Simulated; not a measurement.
# Pd4Lu4Pb2, r2SCAN: a self-consistent calculation at fixed positions

Program: an electronic-structure code (development build), plane waves with its own PAW datasets. The cell is disordered. It was generated, and needn't be a real material.

## Input

Lengths are in Å, energies in eV and positions fractional. Keys for the starting density, mixing and convergence are left out.

```yaml
crystal:
  lattice:
    - [5.745269, -0.465262, 0.525845]
    - [0.748656, 5.905024, 0.307594]
    - [-1.255674, -0.468998, 6.092969]
  atoms:
    - { symbol: Pd, position: [0.830275, 0.272305, 0.21864] }
    - { symbol: Pd, position: [0.248273, 0.18952, 0.130785] }
    - { symbol: Pd, position: [0.102584, 0.976612, 0.430914] }
    - { symbol: Pd, position: [0.11149, 0.590019, 0.236259] }
    - { symbol: Lu, position: [0.106212, 0.819047, 0.850883] }
    - { symbol: Lu, position: [0.586334, 0.933953, 0.389503] }
    - { symbol: Lu, position: [0.600835, 0.000553, 0.88742] }
    - { symbol: Lu, position: [0.329879, 0.385846, 0.60892] }
    - { symbol: Pb, position: [0.820013, 0.534968, 0.561323] }
    - { symbol: Pb, position: [0.488787, 0.524186, 0.04484] }
kpoints:
  mp_grid: { grid: [3, 3, 3], shift: [0.0, 0.0, 0.5] }
magnetization:
  spin_polarized: false
scf:
  occupations: { method: gaussian, width: 0.0362 }
  lower_state_search: "off"
hamiltonian:
  pseudopotentials: { kind: paw }
  xc: r2scan
basis:
  ecutwfc: 500
```

## Result

- Free energy: -110760.9094 eV per cell, -11076.0909 eV per atom (its zero depends on the PAW datasets)
- Energy extrapolated to zero smearing: -110760.9087 eV per cell
- Valence electrons: 200
- k-points at the start of the run: 14
- Spin: not polarised

Electrons near each atom are the smooth valence density's integral over a sphere (radii in Å: Pd 1.40, Lu 1.40, Pb 1.40). The spheres may overlap, only waves up to 11 Å⁻¹ are summed, and the values aren't ionic charges.

| Atom | Electrons |
|---|---|
| Pd 1 | 17.62 |
| Pd 2 | 17.60 |
| Pd 3 | 17.47 |
| Pd 4 | 17.59 |
| Lu 5 | 23.01 |
| Lu 6 | 22.96 |
| Lu 7 | 23.00 |
| Lu 8 | 22.94 |
| Pb 9 | 12.34 |
| Pb 10 | 12.42 |

Long-wave Fourier components of the smooth valence density, as its integral over the cell times exp(-iG·r), in electrons:

| h k l | d, Å | Re | Im |
|---|---|---|---|
| 0 0 1 | 6.198 | -3.02 | -16.9 |
| 0 1 0 | 5.947 | 18.3 | -1.03 |
| 1 0 0 | 5.750 | -3.90 | -20.7 |
| 1 0 -1 | 4.450 | -9.53 | 9.29 |
| 0 1 -1 | 4.390 | 23.7 | -0.63 |
| 1 1 0 | 4.230 | -12.2 | 27.3 |
| 0 1 1 | 4.199 | -9.88 | 2.78 |
| 1 -1 0 | 4.044 | -10.3 | -0.12 |
| 1 0 1 | 4.015 | 2.13 | -12.7 |
| 1 1 -1 | 3.682 | 36.1 | -1.02 |
| 1 -1 -1 | 3.454 | -28.7 | -16.6 |
| 1 1 1 | 3.331 | -10.8 | 10.8 |
| 1 -1 1 | 3.324 | 2.59 | 10.0 |
| 0 0 2 | 3.099 | 0.36 | 14.7 |

This state isn't known to be the ground state.
